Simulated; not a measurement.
# CeSn2Ru2, r2SCAN: a self-consistent calculation at fixed positions

Program: an electronic-structure code (development build), plane waves with its own PAW datasets. The cell is a known structure type with other elements put in, at an estimated volume. It was generated, and needn't be a real material.

## Input

Lengths are in Å, energies in eV and positions fractional. Keys for the starting density, mixing and convergence are left out.

```yaml
crystal:
  lattice:
    - [0.0, 4.531611, 0.0]
    - [4.531611, 0.0, 0.0]
    - [2.265806, 2.265806, -5.179276]
  atoms:
    - { symbol: Ce, position: [0.0, 0.0, 0.0] }
    - { symbol: Sn, position: [0.371, 0.371, 0.258] }
    - { symbol: Sn, position: [0.629, 0.629, 0.742] }
    - { symbol: Ru, position: [0.75, 0.25, 0.5] }
    - { symbol: Ru, position: [0.25, 0.75, 0.5] }
kpoints:
  mp_grid: { grid: [4, 4, 4], shift: [0.0, 0.0, 0.0] }
magnetization:
  spin_polarized: false
scf:
  occupations: { method: fermi_dirac, width: 0.0152 }
  lower_state_search: "off"
hamiltonian:
  pseudopotentials: { kind: paw }
  xc: r2scan
basis:
  ecutwfc: 500
```

## Result

- Free energy: -30449.7997 eV per cell, -6089.9599 eV per atom (its zero depends on the PAW datasets)
- Energy extrapolated to zero smearing: -30449.7961 eV per cell
- Valence electrons: 72
- k-points at the start of the run: 13
- Spin: not polarised

Electrons near each atom are the smooth valence density's integral over a sphere (radii in Å: Ce 1.40, Sn 1.40, Ru 1.40). The spheres may overlap, only waves up to 11 Å⁻¹ are summed, and the values aren't ionic charges.

| Atom | Electrons |
|---|---|
| Ce 1 | 9.18 |
| Sn 2 | 12.67 |
| Sn 3 | 12.67 |
| Ru 4 | 15.22 |
| Ru 5 | 15.22 |

Long-wave Fourier components of the smooth valence density, as its integral over the cell times exp(-iG·r), in electrons:

| h k l | d, Å | Re | Im |
|---|---|---|---|
| 0 0 1 | 5.179 | -19.7 | 0.00 |
| 0 1 0 | 4.152 | -7.22 | 0.00 |
| 0 1 1 | 4.152 | -7.22 | 0.00 |
| 1 0 0 | 4.152 | -7.22 | 0.00 |
| 1 0 1 | 4.152 | -7.22 | 0.00 |
| 1 1 1 | 3.204 | 1.67 | 0.00 |
| 1 -1 0 | 3.204 | 1.67 | 0.00 |
| 0 1 2 | 2.747 | 15.2 | 0.00 |
| 0 1 -1 | 2.747 | 15.2 | 0.00 |
| 1 0 2 | 2.747 | 15.2 | 0.00 |
| 1 0 -1 | 2.747 | 15.2 | 0.00 |
| 1 1 2 | 2.725 | 20.6 | 0.00 |
| 1 -1 1 | 2.725 | 20.6 | 0.00 |
| 1 -1 -1 | 2.725 | 20.6 | 0.00 |

This state isn't known to be the ground state.
